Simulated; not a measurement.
# YbBi2Mg2, r2SCAN: a self-consistent calculation at fixed positions

Program: an electronic-structure code (development build), plane waves with its own PAW datasets. The cell matches entry 4326720 of the Crystallography Open Database, at 0.987 times its volume per atom.

## Input

Lengths are in Å, energies in eV and positions fractional. Keys for the starting density, mixing and convergence are left out.

```yaml
crystal:
  lattice:
    - [2.352223, 4.074168, 0.0]
    - [-2.352223, 4.074168, 0.0]
    - [0.0, 0.0, 7.610755]
  atoms:
    - { symbol: Yb, position: [0.0, 0.0, 0.0] }
    - { symbol: Bi, position: [0.6667, 0.6666, 0.24119] }
    - { symbol: Bi, position: [0.3333, 0.3334, 0.75881] }
    - { symbol: Mg, position: [0.6667, 0.6666, 0.6308] }
    - { symbol: Mg, position: [0.3333, 0.3334, 0.3692] }
kpoints:
  mp_grid: { grid: [5, 5, 3], shift: [0.0, 0.0, 0.0] }
magnetization:
  spin_polarized: false
scf:
  occupations: { method: fermi_dirac, width: 0.0334 }
  lower_state_search: standard
hamiltonian:
  pseudopotentials: { kind: paw }
  xc: r2scan
basis:
  ecutwfc: 500
```

## Result

- Free energy: -42483.9855 eV per cell, -8496.7971 eV per atom (its zero depends on the PAW datasets)
- Energy extrapolated to zero smearing: -42483.9842 eV per cell
- Valence electrons: 74
- k-points at the start of the run: 24
- Spin: not polarised

Electrons near each atom are the smooth valence density's integral over a sphere (radii in Å: Yb 1.40, Bi 1.40, Mg 1.40). The spheres may overlap, only waves up to 11 Å⁻¹ are summed, and the values aren't ionic charges.

| Atom | Electrons |
|---|---|
| Yb 1 | 22.01 |
| Bi 2 | 13.11 |
| Bi 3 | 13.11 |
| Mg 4 | 8.86 |
| Mg 5 | 8.86 |

Long-wave Fourier components of the smooth valence density, as its integral over the cell times exp(-iG·r), in electrons:

| h k l | d, Å | Re | Im |
|---|---|---|---|
| 0 0 1 | 7.611 | 11.1 | 0.00 |
| 0 1 0 | 4.074 | 0.63 | 0.00 |
| 1 1 0 | 4.074 | 0.65 | 0.00 |
| 1 0 0 | 4.074 | 0.65 | 0.00 |
| 0 0 2 | 3.805 | -2.36 | 0.00 |
| 0 1 1 | 3.592 | 29.5 | 0.00 |
| 0 1 -1 | 3.592 | 15.9 | 0.00 |
| 1 1 1 | 3.592 | 15.9 | 0.00 |
| 1 1 -1 | 3.592 | 29.5 | 0.00 |
| 1 0 1 | 3.592 | 29.5 | 0.00 |
| 1 0 -1 | 3.592 | 15.9 | 0.00 |
| 0 1 2 | 2.781 | 36.6 | 0.00 |
| 0 1 -2 | 2.781 | 10.3 | 0.00 |
| 1 1 2 | 2.781 | 10.3 | 0.00 |

This state isn't known to be the ground state.
